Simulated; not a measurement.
# K6B2P4, a composed functional: a self-consistent calculation at fixed positions

Program: an electronic-structure code (development build), plane waves with its own PAW datasets. The cell is a slab in vacuum. It was generated, and needn't be a real material.

## Input

Lengths are in Å, energies in eV and positions fractional. Keys for the starting density, mixing and convergence are left out.

```yaml
crystal:
  lattice:
    - [6.26374, 0.0, 0.0]
    - [0.332097, -6.254097, 0.0]
    - [0.0, 0.0, 18.470262]
  atoms:
    - { symbol: K, position: [0.343271, 0.247928, 0.147189] }
    - { symbol: K, position: [0.108827, 0.001434, 0.350392] }
    - { symbol: K, position: [0.886253, 0.94796, 0.121121] }
    - { symbol: K, position: [0.434114, 0.522801, 0.371665] }
    - { symbol: B, position: [0.465954, 0.925425, 0.251125] }
    - { symbol: B, position: [0.734781, 0.298991, 0.035544] }
    - { symbol: K, position: [0.832606, 0.54652, 0.246868] }
    - { symbol: K, position: [0.316272, 0.707278, 0.034052] }
    - { symbol: P, position: [0.293837, 0.769714, 0.183344] }
    - { symbol: P, position: [0.617926, 0.089957, 0.28927] }
    - { symbol: P, position: [0.898444, 0.448101, 0.078676] }
    - { symbol: P, position: [0.900736, 0.480933, 0.418274] }
kpoints:
  mp_grid: { grid: [3, 3, 1], shift: [0.0, 0.0, 0.0] }
magnetization:
  spin_polarized: false
scf:
  occupations: { method: gaussian, width: 0.1031 }
  lower_state_search: "off"
hamiltonian:
  pseudopotentials: { kind: paw }
  xc: { exchange: r2scan, correlation: pbe }
basis:
  ecutwfc: 500
```

## Result

- Free energy: -12603.9324 eV per cell, -1050.3277 eV per atom (its zero depends on the PAW datasets)
- Energy extrapolated to zero smearing: -12603.8718 eV per cell
- Valence electrons: 80
- k-points at the start of the run: 5
- Spin: not polarised

Electrons near each atom are the smooth valence density's integral over a sphere (radii in Å: K 1.40, B 1.15, P 1.39). The spheres may overlap, only waves up to 11 Å⁻¹ are summed, and the values aren't ionic charges.

| Atom | Electrons |
|---|---|
| K 1 | 7.88 |
| K 2 | 7.83 |
| K 3 | 7.89 |
| K 4 | 7.85 |
| B 5 | 3.17 |
| B 6 | 2.81 |
| K 7 | 7.85 |
| K 8 | 7.86 |
| P 9 | 4.61 |
| P 10 | 4.94 |
| P 11 | 4.91 |
| P 12 | 4.04 |

Long-wave Fourier components of the smooth valence density, as the integral over the cell of the density times exp(-iG·r), in electrons:

| h k l | d, Å | Re | Im |
|---|---|---|---|
| 0 0 1 | 18.470 | 12.8 | -54.7 |
| 0 0 2 | 9.235 | -7.94 | -6.26 |
| 1 0 0 | 6.255 | 0.90 | -3.42 |
| 0 1 0 | 6.254 | -4.55 | 3.87 |
| 0 0 3 | 6.157 | 7.47 | -15.6 |
| 1 0 1 | 5.924 | -1.23 | -1.67 |
| 1 0 -1 | 5.924 | 1.08 | -1.47 |
| 0 1 1 | 5.924 | 4.13 | 2.42 |
| 0 1 -1 | 5.924 | 1.06 | 2.59 |
| 1 0 2 | 5.179 | 2.81 | -5.23 |
| 1 0 -2 | 5.179 | 1.67 | -1.10 |
| 0 1 2 | 5.178 | -6.56 | -3.61 |
| 0 1 -2 | 5.178 | -5.89 | 5.86 |
| 0 0 4 | 4.618 | -11.4 | -7.45 |

This state isn't known to be the ground state.
